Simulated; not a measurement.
# Ni2, PBE: a self-consistent calculation at fixed positions

Program: an electronic-structure code (development build), plane waves with its own PAW datasets. The system is an isolated atom, molecule or cluster in a periodic box.

## Input

Lengths are in Å, energies in eV and positions fractional. Keys for the starting density, mixing and convergence are left out.

```yaml
crystal:
  lattice:
    - [8.154179, 0.0, 0.0]
    - [0.0, 7.783348, 0.0]
    - [0.0, 0.0, 9.590998]
  atoms:
    - { symbol: Ni, position: [0.815859, 0.496891, 0.034745] }
    - { symbol: Ni, position: [0.780386, 0.760904, 0.143928] }
kpoints:
  mp_grid: { grid: [1, 1, 1], shift: [0.0, 0.0, 0.0] }
magnetization:
  spin_polarized: false
scf:
  occupations: { method: fermi_dirac }
  lower_state_search: "off"
hamiltonian:
  pseudopotentials: { kind: paw }
  xc: pbe
basis:
  ecutwfc: 420
```

## Result

- Free energy: -11672.3078 eV per cell, -5836.1539 eV per atom (its zero depends on the PAW datasets)
- Energy extrapolated to zero smearing: -11672.0461 eV per cell
- Valence electrons: 36
- k-points at the start of the run: 1
- Spin: not polarised

Electrons near each atom are the smooth valence density's integral over a sphere (radii in Å: Ni 1.38). The spheres may overlap, only waves up to 11 Å⁻¹ are summed, and the values aren't ionic charges.

| Atom | Electrons |
|---|---|
| Ni 1 | 16.97 |
| Ni 2 | 16.97 |

Long-wave Fourier components of the smooth valence density, as its integral over the cell times exp(-iG·r), in electrons:

| h k l | d, Å | Re | Im |
|---|---|---|---|
| 0 0 1 | 9.591 | 27.8 | -17.5 |
| 1 0 0 | 8.154 | 10.2 | 32.6 |
| 0 1 0 | 7.783 | -16.1 | 16.9 |
| 1 0 1 | 6.212 | 24.6 | 21.0 |
| 1 0 -1 | 6.212 | -7.67 | 29.0 |
| 0 1 1 | 6.044 | -2.63 | 13.0 |
| 0 1 -1 | 6.044 | -28.4 | 7.22 |
| 1 1 0 | 5.630 | -22.2 | -11.0 |
| 1 -1 0 | 5.630 | 9.50 | -17.1 |
| 1 1 1 | 4.855 | -15.7 | 1.62 |
| 1 1 -1 | 4.855 | -15.5 | -25.2 |
| 1 -1 1 | 4.855 | -1.42 | -26.3 |
| 1 -1 -1 | 4.855 | 8.23 | -4.51 |
| 0 0 2 | 4.795 | 10.7 | -22.2 |

This state isn't known to be the ground state.
